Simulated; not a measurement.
# Tl2Sm4, r2SCAN: a self-consistent calculation at fixed positions

Program: an electronic-structure code (development build), plane waves with its own PAW datasets. The cell matches entry 1541073 of the Crystallography Open Database, at 1.049 times its volume per atom.

## Input

Lengths are in Å, energies in eV and positions fractional. Keys for the starting density, mixing and convergence are left out.

```yaml
crystal:
  lattice:
    - [5.53295481, 0.0, 0.0]
    - [-2.7664774, 4.79168113, 0.0]
    - [0.0, 0.0, 6.88748718]
  atoms:
    - { symbol: Tl, position: [0.3333, 0.6667, 0.25] }
    - { symbol: Tl, position: [0.6666, 0.3333, 0.75] }
    - { symbol: Sm, position: [0.3333, 0.6667, 0.75], spin: 5.0 }
    - { symbol: Sm, position: [0.6666, 0.3333, 0.25], spin: 5.0 }
    - { symbol: Sm, position: [0.0, 0.0, 0.0], spin: 5.0 }
    - { symbol: Sm, position: [0.0, 0.0, 0.5], spin: 5.0 }
kpoints:
  mp_grid: { grid: [4, 4, 3], shift: [0.0, 0.0, 0.0] }
magnetization:
  spin_polarized: true
scf:
  occupations: { method: gaussian, width: 0.2049 }
hamiltonian:
  pseudopotentials: { kind: paw }
  xc: r2scan
basis:
  ecutwfc: 500
```

## Result

- Free energy: -55952.4518 eV per cell, -9325.4086 eV per atom (its zero depends on the PAW datasets)
- Energy extrapolated to zero smearing: -55952.3221 eV per cell
- Valence electrons: 90
- k-points at the start of the run: 26 (the crystal's symmetry wasn't imposed)
- Spin: collinear
- Total spin moment of the cell: about 23.8 μB

Electrons near each atom are the smooth valence density's integral over a sphere (radii in Å: Tl 1.40, Sm 1.40). The spheres may overlap, only waves up to 11 Å⁻¹ are summed, and the values aren't ionic charges. The spin moments are the program's own, from other spheres that don't overlap.

| Atom | Electrons | Spin moment, μB |
|---|---|---|
| Tl 1 | 11.46 | -0.07 |
| Tl 2 | 11.46 | -0.07 |
| Sm 3 | 13.75 | 5.67 |
| Sm 4 | 13.75 | 5.67 |
| Sm 5 | 13.76 | 5.88 |
| Sm 6 | 13.76 | 5.88 |

Long-wave Fourier components of the smooth valence density, as its integral over the cell times exp(-iG·r), in electrons:

| h k l | d, Å | Re | Im |
|---|---|---|---|
| 0 1 0 | 4.792 | 2.07 | 0.00 |
| 1 0 0 | 4.792 | 2.06 | 0.00 |
| 1 -1 0 | 4.792 | 2.05 | 0.00 |
| 0 1 1 | 3.933 | -3.28 | 0.00 |
| 0 1 -1 | 3.933 | 3.28 | 0.00 |
| 1 0 1 | 3.933 | 3.25 | 0.00 |
| 1 0 -1 | 3.933 | -3.25 | 0.00 |
| 1 -1 1 | 3.933 | -3.27 | 0.00 |
| 1 -1 -1 | 3.933 | 3.27 | 0.00 |
| 0 0 2 | 3.444 | -16.0 | 0.00 |
| 0 1 2 | 2.796 | 30.7 | 0.01 |
| 0 1 -2 | 2.796 | 30.7 | 0.01 |
| 1 0 2 | 2.796 | 30.7 | 0.00 |
| 1 0 -2 | 2.796 | 30.7 | 0.00 |

This state isn't known to be the ground state. An open f shell has many self-consistent states, and a run often ends in a higher one.
